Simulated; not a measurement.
# YHg2, PBE: a self-consistent calculation at fixed positions

Program: an electronic-structure code (development build), plane waves with its own PAW datasets. The cell is a known structure type with other elements put in, at an estimated volume. It was generated, and needn't be a real material.

## Input

Lengths are in Å, energies in eV and positions fractional. Keys for the starting density, mixing and convergence are left out.

```yaml
crystal:
  lattice:
    - [0.0, 3.258092, 3.258092]
    - [3.258092, 0.0, 3.258092]
    - [3.258092, 3.258092, 0.0]
  atoms:
    - { symbol: "Y", position: [0.0, 0.0, 0.0] }
    - { symbol: Hg, position: [0.25, 0.25, 0.25] }
    - { symbol: Hg, position: [0.75, 0.75, 0.75] }
kpoints:
  mp_grid: { grid: [5, 5, 5], shift: [0.0, 0.0, 0.0] }
magnetization:
  spin_polarized: false
scf:
  occupations: { method: fermi_dirac, width: 0.0102 }
  lower_state_search: "off"
hamiltonian:
  pseudopotentials: { kind: paw }
  xc: pbe
basis:
  ecutwfc: 420
```

## Result

- Free energy: -31475.1815 eV per cell, -10491.7272 eV per atom (its zero depends on the PAW datasets)
- Energy extrapolated to zero smearing: -31475.1809 eV per cell
- Valence electrons: 51
- k-points at the start of the run: 10
- Spin: not polarised

Electrons near each atom are the smooth valence density's integral over a sphere (radii in Å: Y 1.40, Hg 1.40). The spheres may overlap, only waves up to 11 Å⁻¹ are summed, and the values aren't ionic charges.

| Atom | Electrons |
|---|---|
| Y 1 | 9.19 |
| Hg 2 | 18.80 |
| Hg 3 | 18.80 |

Long-wave Fourier components of the smooth valence density, as its integral over the cell times exp(-iG·r), in electrons:

| h k l | d, Å | Re | Im |
|---|---|---|---|
| 0 0 1 | 3.762 | 6.54 | 0.00 |
| 0 1 0 | 3.762 | 6.54 | 0.00 |
| 1 0 0 | 3.762 | 6.54 | 0.00 |
| 1 1 1 | 3.762 | 6.54 | 0.00 |
| 0 1 1 | 3.258 | -20.8 | 0.00 |
| 1 0 1 | 3.258 | -20.8 | 0.00 |
| 1 1 0 | 3.258 | -20.8 | 0.00 |
| 0 1 -1 | 2.304 | 22.6 | 0.00 |
| 1 0 -1 | 2.304 | 22.6 | 0.00 |
| 1 1 2 | 2.304 | 22.6 | 0.00 |
| 1 2 1 | 2.304 | 22.6 | 0.00 |
| 1 -1 0 | 2.304 | 22.6 | 0.00 |
| 2 1 1 | 2.304 | 22.6 | 0.00 |
| 0 1 2 | 1.965 | 2.69 | 0.00 |

This state isn't known to be the ground state.
